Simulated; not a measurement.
# CaK2C2O6, r2SCAN: a self-consistent calculation at fixed positions

Program: an electronic-structure code (development build), plane waves with its own PAW datasets. The cell is strained, with displaced atoms. It was generated, and needn't be a real material.

## Input

Lengths are in Å, energies in eV and positions fractional. Keys for the starting density, mixing and convergence are left out.

```yaml
crystal:
  lattice:
    - [2.477466, 4.51877, 0.055277]
    - [-2.651129, 4.619035, 0.146317]
    - [-0.044321, -2.915266, 5.900993]
  atoms:
    - { symbol: Ca, position: [0.98888, 0.0003, 0.001574] }
    - { symbol: K, position: [0.233117, 0.21132, 0.64206] }
    - { symbol: K, position: [0.803098, 0.784935, 0.366177] }
    - { symbol: C, position: [0.589387, 0.590323, 0.752121] }
    - { symbol: C, position: [0.420259, 0.411833, 0.239785] }
    - { symbol: O, position: [0.704112, 0.325883, 0.767127] }
    - { symbol: O, position: [0.708985, 0.722002, 0.750147] }
    - { symbol: O, position: [0.329467, 0.718282, 0.757615] }
    - { symbol: O, position: [0.270468, 0.687708, 0.242237] }
    - { symbol: O, position: [0.702033, 0.269949, 0.237712] }
    - { symbol: O, position: [0.254276, 0.312756, 0.245711] }
kpoints:
  mp_grid: { grid: [4, 4, 3], shift: [0.5, 0.5, 0.0] }
magnetization:
  spin_polarized: false
scf:
  occupations: { method: fermi_dirac, width: 0.0655 }
  lower_state_search: "off"
hamiltonian:
  pseudopotentials: { kind: paw }
  xc: r2scan
basis:
  ecutwfc: 500
```

## Result

- Free energy: -8826.9720 eV per cell, -802.4520 eV per atom (its zero depends on the PAW datasets)
- Energy extrapolated to zero smearing: -8826.9720 eV per cell
- Valence electrons: 72
- k-points at the start of the run: 24
- Spin: not polarised

Electrons near each atom are the smooth valence density's integral over a sphere (radii in Å: Ca 1.40, K 1.40, C 1.06, O 0.95). The spheres may overlap, only waves up to 11 Å⁻¹ are summed, and the values aren't ionic charges.

| Atom | Electrons |
|---|---|
| Ca 1 | 8.65 |
| K 2 | 7.90 |
| K 3 | 7.91 |
| C 4 | 7.44 |
| C 5 | 6.53 |
| O 6 | 6.12 |
| O 7 | 6.25 |
| O 8 | 6.27 |
| O 9 | 6.09 |
| O 10 | 6.09 |
| O 11 | 6.10 |

Long-wave Fourier components of the smooth valence density, as its integral over the cell times exp(-iG·r), in electrons:

| h k l | d, Å | Re | Im |
|---|---|---|---|
| 0 0 1 | 5.961 | 0.51 | 0.21 |
| 0 1 0 | 4.456 | -3.57 | 0.53 |
| 1 1 -1 | 4.377 | -2.19 | 0.59 |
| 1 0 0 | 4.263 | -2.43 | 0.34 |
| 1 1 0 | 4.137 | 8.95 | 1.21 |
| 0 1 -1 | 3.968 | 8.48 | -1.29 |
| 1 0 -1 | 3.959 | 8.64 | 4.62 |
| 0 1 1 | 3.271 | -0.31 | -0.46 |
| 1 1 -2 | 3.127 | -0.46 | 0.22 |
| 1 0 1 | 3.123 | -0.20 | -2.86 |
| 0 0 2 | 2.981 | -27.2 | -0.20 |
| 1 1 1 | 2.876 | 26.6 | -0.85 |
| 1 0 -2 | 2.786 | 24.2 | -0.04 |
| 0 1 -2 | 2.742 | 24.3 | 0.09 |

This state isn't known to be the ground state.
